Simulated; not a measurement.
# SPu, a composed functional: a self-consistent calculation at fixed positions

Program: an electronic-structure code (development build), plane waves with its own PAW datasets. The cell is a known structure type with other elements put in, at an estimated volume. It was generated, and needn't be a real material.

## Input

Lengths are in Å, energies in eV and positions fractional. Keys for the starting density, mixing and convergence are left out.

```yaml
crystal:
  lattice:
    - [0.0, 2.822584, 2.822584]
    - [2.822584, 0.0, 2.822584]
    - [2.822584, 2.822584, 0.0]
  atoms:
    - { symbol: S, position: [0.5, 0.5, 0.5] }
    - { symbol: Pu, position: [0.0, 0.0, 0.0], spin: 5.0 }
kpoints:
  mp_grid: { grid: [6, 6, 6], shift: [0, 0, 0] }
magnetization:
  spin_polarized: true
scf:
  occupations: { method: fermi_dirac, width: 0.0216 }
hamiltonian:
  pseudopotentials: { kind: paw }
  xc: { exchange: pbe, correlation: pbe, exx: { coeff: 0.377 } }
basis:
  ecutwfc: 420
```

## Result

- Free energy: -15971.0887 eV per cell, -7985.5444 eV per atom (its zero depends on the PAW datasets)
- Energy extrapolated to zero smearing: -15971.0887 eV per cell
- Valence electrons: 22
- k-points at the start of the run: 16
- Spin: collinear
- Total spin moment of the cell: about 5.1 μB

Electrons near each atom are the smooth valence density's integral over a sphere (radii in Å: S 1.32, Pu 1.40). The spheres may overlap, only waves up to 11 Å⁻¹ are summed, and the values aren't ionic charges. The spin moments are the program's own, from other spheres that don't overlap.

| Atom | Electrons | Spin moment, μB |
|---|---|---|
| S 1 | 5.57 | -0.05 |
| Pu 2 | 13.22 | 4.76 |

Long-wave Fourier components of the smooth valence density, as the integral over the cell of the density times exp(-iG·r), in electrons:

| h k l | d, Å | Re | Im |
|---|---|---|---|
| 0 0 1 | 3.259 | 5.19 | 0.00 |
| 0 1 0 | 3.259 | 5.18 | 0.00 |
| 1 0 0 | 3.259 | 5.18 | 0.00 |
| 1 1 1 | 3.259 | 5.19 | 0.00 |
| 0 1 1 | 2.823 | 9.20 | 0.00 |
| 1 0 1 | 2.823 | 9.20 | 0.00 |
| 1 1 0 | 2.823 | 9.17 | 0.00 |
| 0 1 -1 | 1.996 | 4.32 | 0.00 |
| 1 0 -1 | 1.996 | 4.32 | 0.00 |
| 1 1 2 | 1.996 | 4.32 | 0.00 |
| 1 -1 0 | 1.996 | 4.28 | 0.00 |
| 1 2 1 | 1.996 | 4.32 | 0.00 |
| 2 1 1 | 1.996 | 4.32 | 0.00 |
| 0 1 2 | 1.702 | 1.93 | 0.00 |

This state isn't known to be the ground state. An open f shell has many self-consistent states, and a run often ends in a higher one.
